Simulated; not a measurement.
# Pb4Br8Bi, PBE: a self-consistent calculation at fixed positions

Program: an electronic-structure code (development build), plane waves with its own PAW datasets. The cell is a crystal's, with a point defect. It was generated, and needn't be a real material.

## Input

Lengths are in Å, energies in eV and positions fractional. Keys for the starting density, mixing and convergence are left out.

```yaml
crystal:
  lattice:
    - [9.486646, 0.139616, 0.105981]
    - [0.118997, 8.094425, 0.021174]
    - [0.053371, 0.01251, 4.763242]
  atoms:
    - { symbol: Pb, position: [0.093668, 0.250325, 0.248461] }
    - { symbol: Pb, position: [0.908891, 0.777743, 0.758588] }
    - { symbol: Pb, position: [0.571906, 0.21985, 0.759385] }
    - { symbol: Pb, position: [0.418483, 0.76087, 0.206684] }
    - { symbol: Br, position: [0.065303, 0.852687, 0.236216] }
    - { symbol: Br, position: [0.932391, 0.144055, 0.728973] }
    - { symbol: Br, position: [0.574855, 0.632153, 0.762255] }
    - { symbol: Br, position: [0.433942, 0.372822, 0.26932] }
    - { symbol: Br, position: [0.8317, 0.475958, 0.254412] }
    - { symbol: Br, position: [0.171292, 0.518868, 0.765869] }
    - { symbol: Br, position: [0.356358, 0.050252, 0.72738] }
    - { symbol: Br, position: [0.663534, 0.962163, 0.24523] }
    - { symbol: Bi, position: [0.617405, 0.901651, 0.677516] }
kpoints:
  mp_grid: { grid: [2, 3, 4], shift: [0.5, 0.0, 0.0] }
magnetization:
  spin_polarized: false
scf:
  occupations: { method: fermi_dirac }
  lower_state_search: "off"
hamiltonian:
  pseudopotentials: { kind: paw }
  xc: pbe
total_charge: 2
basis:
  ecutwfc: 420
```

## Result

- Free energy: -82301.6250 eV per cell, -6330.8942 eV per atom (its zero depends on the PAW datasets)
- Energy extrapolated to zero smearing: -82301.5451 eV per cell
- Valence electrons: 125
- k-points at the start of the run: 12
- Spin: not polarised

Electrons near each atom are the smooth valence density's integral over a sphere (radii in Å: Pb 1.40, Br 1.40, Bi 1.40). The spheres may overlap, only waves up to 11 Å⁻¹ are summed, and the values aren't ionic charges.

| Atom | Electrons |
|---|---|
| Pb 1 | 11.71 |
| Pb 2 | 11.82 |
| Pb 3 | 12.03 |
| Pb 4 | 11.80 |
| Br 5 | 6.02 |
| Br 6 | 6.04 |
| Br 7 | 6.32 |
| Br 8 | 6.00 |
| Br 9 | 5.96 |
| Br 10 | 5.94 |
| Br 11 | 6.16 |
| Br 12 | 6.57 |
| Bi 13 | 13.60 |

Long-wave Fourier components of the smooth valence density, as its integral over the cell times exp(-iG·r), in electrons:

| h k l | d, Å | Re | Im |
|---|---|---|---|
| 1 0 0 | 9.482 | -12.1 | 9.19 |
| 0 1 0 | 8.092 | 14.7 | 7.16 |
| 1 1 0 | 6.246 | -14.7 | 4.30 |
| 1 -1 0 | 6.068 | 0.96 | 13.6 |
| 0 0 1 | 4.762 | -1.47 | 10.4 |
| 2 0 0 | 4.741 | 25.2 | -10.1 |
| 1 0 1 | 4.294 | -16.6 | -11.8 |
| 1 0 -1 | 4.218 | 19.7 | 4.10 |
| 2 1 0 | 4.144 | -9.11 | -7.56 |
| 0 1 1 | 4.113 | -8.03 | 12.1 |
| 0 1 -1 | 4.096 | -0.09 | -9.08 |
| 0 2 0 | 4.046 | -20.2 | 10.4 |
| 2 -1 0 | 4.039 | 18.3 | -6.89 |
| 1 1 1 | 3.821 | -19.7 | -10.7 |

This state isn't known to be the ground state.
